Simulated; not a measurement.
# Se6Rb2Hf2Ag2, PBE with spin-orbit coupling: a self-consistent calculation at fixed positions

Program: an electronic-structure code (development build), plane waves with its own PAW datasets. The cell is a known structure type with other elements put in, then strained and with its atoms displaced. It was generated, and needn't be a real material.

## Input

Lengths are in Å, energies in eV and positions fractional. Keys for the starting density, mixing and convergence are left out.

```yaml
crystal:
  lattice:
    - [8.736599, 0.191404, 0.19602]
    - [0.089705, 3.935304, -0.044005]
    - [-3.644809, -0.190244, 10.006757]
  atoms:
    - { symbol: Se, position: [0.137474, 0.695683, 0.87057] }
    - { symbol: Se, position: [0.891974, 0.147267, 0.141596] }
    - { symbol: Rb, position: [0.708939, 0.250439, 0.700847] }
    - { symbol: Rb, position: [0.234269, 0.798452, 0.286987] }
    - { symbol: Se, position: [0.421457, 0.219079, 0.120524] }
    - { symbol: Se, position: [0.51934, 0.81378, 0.858304] }
    - { symbol: Hf, position: [0.688322, 0.769663, 0.153486] }
    - { symbol: Hf, position: [0.333327, 0.305675, 0.809103] }
    - { symbol: Se, position: [0.737692, 0.72942, 0.450749] }
    - { symbol: Se, position: [0.233299, 0.284275, 0.55569] }
    - { symbol: Ag, position: [0.06669, 0.771666, 0.606607] }
    - { symbol: Ag, position: [0.910476, 0.219291, 0.379024] }
kpoints:
  mp_grid: { grid: [2, 5, 2], shift: [0.0, 0.5, 0.5] }
magnetization:
  noncollinear: true
  spin_orbit: true
scf:
  occupations: { method: gaussian, width: 0.0352 }
hamiltonian:
  pseudopotentials: { kind: paw_fr }
  xc: pbe
basis:
  ecutwfc: 420
```

## Result

- Free energy: -86026.9571 eV per cell, -7168.9131 eV per atom (its zero depends on the PAW datasets)
- Energy extrapolated to zero smearing: -86026.9571 eV per cell
- Valence electrons: 204
- k-points at the start of the run: 10
- Spin: spinor wavefunctions, with every site's spin moment under 0.01 μB

Electrons near each atom are the smooth valence density's integral over a sphere (radii in Å: Se 1.40, Rb 1.40, Hf 1.40, Ag 1.40). The spheres may overlap, only waves up to 11 Å⁻¹ are summed, and the values aren't ionic charges.

| Atom | Electrons |
|---|---|
| Se 1 | 15.05 |
| Se 2 | 15.22 |
| Rb 3 | 7.46 |
| Rb 4 | 7.47 |
| Se 5 | 14.93 |
| Se 6 | 15.30 |
| Hf 7 | 23.73 |
| Hf 8 | 24.10 |
| Se 9 | 14.94 |
| Se 10 | 15.16 |
| Ag 11 | 18.10 |
| Ag 12 | 18.10 |

Long-wave Fourier components of the smooth valence density, as its integral over the cell times exp(-iG·r), in electrons:

| h k l | d, Å | Re | Im |
|---|---|---|---|
| 0 0 1 | 10.084 | 3.28 | 2.55 |
| 1 0 0 | 8.272 | 2.56 | -3.91 |
| 1 0 -1 | 7.722 | -91.1 | 7.28 |
| 1 0 1 | 5.579 | 15.0 | -12.1 |
| 1 0 -2 | 5.090 | -1.66 | 8.73 |
| 0 0 2 | 5.042 | -14.3 | -6.96 |
| 2 0 -1 | 4.347 | -3.36 | 2.11 |
| 2 0 0 | 4.136 | -23.7 | 4.74 |
| 0 1 0 | 3.932 | 8.56 | 2.14 |
| 2 0 -2 | 3.861 | 13.4 | -15.5 |
| 1 0 2 | 3.799 | 28.9 | 1.42 |
| 0 1 -1 | 3.692 | 6.79 | 21.2 |
| 0 1 1 | 3.635 | 4.39 | -13.8 |
| 1 1 0 | 3.600 | -23.6 | 17.1 |

This state isn't known to be the ground state.
